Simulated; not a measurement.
# TlSc3Si, a composed functional: a self-consistent calculation at fixed positions

Program: an electronic-structure code (development build), plane waves with its own PAW datasets. The cell is a known structure type with other elements put in, at an estimated volume. It was generated, and needn't be a real material.

## Input

Lengths are in Å, energies in eV and positions fractional. Keys for the starting density, mixing and convergence are left out.

```yaml
crystal:
  lattice:
    - [4.629818, 0.0, 0.0]
    - [0.0, 4.629818, 0.0]
    - [0.0, 0.0, 4.629818]
  atoms:
    - { symbol: Tl, position: [0.0, 0.0, 0.0] }
    - { symbol: Sc, position: [0.0, 0.5, 0.5] }
    - { symbol: Sc, position: [0.5, 0.0, 0.5] }
    - { symbol: Sc, position: [0.5, 0.5, 0.0] }
    - { symbol: Si, position: [0.5, 0.5, 0.5] }
kpoints:
  mp_grid: { grid: [4, 4, 4], shift: [0.5, 0.5, 0.5] }
magnetization:
  spin_polarized: false
scf:
  occupations: { method: fermi_dirac }
  lower_state_search: "off"
hamiltonian:
  pseudopotentials: { kind: paw }
  xc: { exchange: pbe, correlation: pbe }
basis:
  ecutwfc: 420
```

## Result

- Free energy: -18487.2112 eV per cell, -3697.4422 eV per atom (its zero depends on the PAW datasets)
- Energy extrapolated to zero smearing: -18487.1774 eV per cell
- Valence electrons: 50
- k-points at the start of the run: 4
- Spin: not polarised

Electrons near each atom are the smooth valence density's integral over a sphere (radii in Å: Tl 1.40, Sc 1.40, Si 1.40). The spheres may overlap, only waves up to 11 Å⁻¹ are summed, and the values aren't ionic charges.

| Atom | Electrons |
|---|---|
| Tl 1 | 11.40 |
| Sc 2 | 9.86 |
| Sc 3 | 9.86 |
| Sc 4 | 9.86 |
| Si 5 | 4.43 |

Long-wave Fourier components of the smooth valence density, as its integral over the cell times exp(-iG·r), in electrons:

| h k l | d, Å | Re | Im |
|---|---|---|---|
| 0 0 1 | 4.630 | -1.20 | 0.00 |
| 0 1 0 | 4.630 | -1.20 | 0.00 |
| 1 0 0 | 4.630 | -1.20 | 0.00 |
| 0 1 1 | 3.274 | 2.37 | 0.00 |
| 0 1 -1 | 3.274 | 2.37 | 0.00 |
| 1 0 1 | 3.274 | 2.37 | 0.00 |
| 1 0 -1 | 3.274 | 2.37 | 0.00 |
| 1 1 0 | 3.274 | 2.37 | 0.00 |
| 1 -1 0 | 3.274 | 2.37 | 0.00 |
| 1 1 1 | 2.673 | 22.3 | 0.00 |
| 1 1 -1 | 2.673 | 22.3 | 0.00 |
| 1 -1 1 | 2.673 | 22.3 | 0.00 |
| 1 -1 -1 | 2.673 | 22.3 | 0.00 |
| 0 0 2 | 2.315 | 19.8 | 0.00 |

This state isn't known to be the ground state.
